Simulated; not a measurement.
# GaHGeCa, a composed functional: a self-consistent calculation at fixed positions

Program: an electronic-structure code (development build), plane waves with its own PAW datasets. The cell matches entry 4124018 of the Crystallography Open Database, at 1.012 times its volume per atom.

## Input

Lengths are in Å, energies in eV and positions fractional. Keys for the starting density, mixing and convergence are left out.

```yaml
crystal:
  lattice:
    - [2.083452, 3.608639, 0.0]
    - [-2.083452, 3.608639, 0.0]
    - [0.0, 0.0, 4.818004]
  atoms:
    - { symbol: Ga, position: [0.6667, 0.6666, 0.5652] }
    - { symbol: H, position: [0.6667, 0.6666, 0.9293] }
    - { symbol: Ge, position: [0.3333, 0.3334, 0.4243] }
    - { symbol: Ca, position: [0.0, 0.0, 0.0] }
kpoints:
  mp_grid: { grid: [5, 5, 4], shift: [0.0, 0.0, 0.0] }
magnetization:
  spin_polarized: false
scf:
  occupations: { method: gaussian, width: 0.0284 }
  lower_state_search: "off"
hamiltonian:
  pseudopotentials: { kind: paw }
  xc: { exchange: { pbe: 0.71, slater: 0.29 }, correlation: vwn5 }
basis:
  ecutwfc: 420
```

## Result

- Free energy: -9920.7517 eV per cell, -2480.1879 eV per atom (its zero depends on the PAW datasets)
- Energy extrapolated to zero smearing: -9920.7517 eV per cell
- Valence electrons: 38
- k-points at the start of the run: 33
- Spin: not polarised

Electrons near each atom are the smooth valence density's integral over a sphere (radii in Å: Ga 1.40, H 0.66, Ge 1.40, Ca 1.40). The spheres may overlap, only waves up to 11 Å⁻¹ are summed, and the values aren't ionic charges.

| Atom | Electrons |
|---|---|
| Ga 1 | 12.29 |
| H 2 | 0.69 |
| Ge 3 | 13.14 |
| Ca 4 | 8.45 |

Long-wave Fourier components of the smooth valence density, as its integral over the cell times exp(-iG·r), in electrons:

| h k l | d, Å | Re | Im |
|---|---|---|---|
| 0 0 1 | 4.818 | -12.4 | -0.71 |
| 0 1 0 | 3.609 | -4.41 | 0.01 |
| 1 1 0 | 3.609 | -4.40 | -0.01 |
| 1 0 0 | 3.609 | -4.40 | 0.01 |
| 0 1 1 | 2.888 | 6.28 | 1.05 |
| 0 1 -1 | 2.888 | 20.5 | 0.52 |
| 1 1 1 | 2.888 | 20.5 | -0.52 |
| 1 1 -1 | 2.888 | 6.27 | -1.05 |
| 1 0 1 | 2.888 | 6.27 | 1.05 |
| 1 0 -1 | 2.888 | 20.5 | 0.52 |
| 0 0 2 | 2.409 | 15.3 | 1.45 |
| 1 2 0 | 2.083 | 18.9 | 0.00 |
| 1 -1 0 | 2.083 | 18.9 | 0.00 |
| 2 1 0 | 2.083 | 18.9 | 0.00 |

This state isn't known to be the ground state.
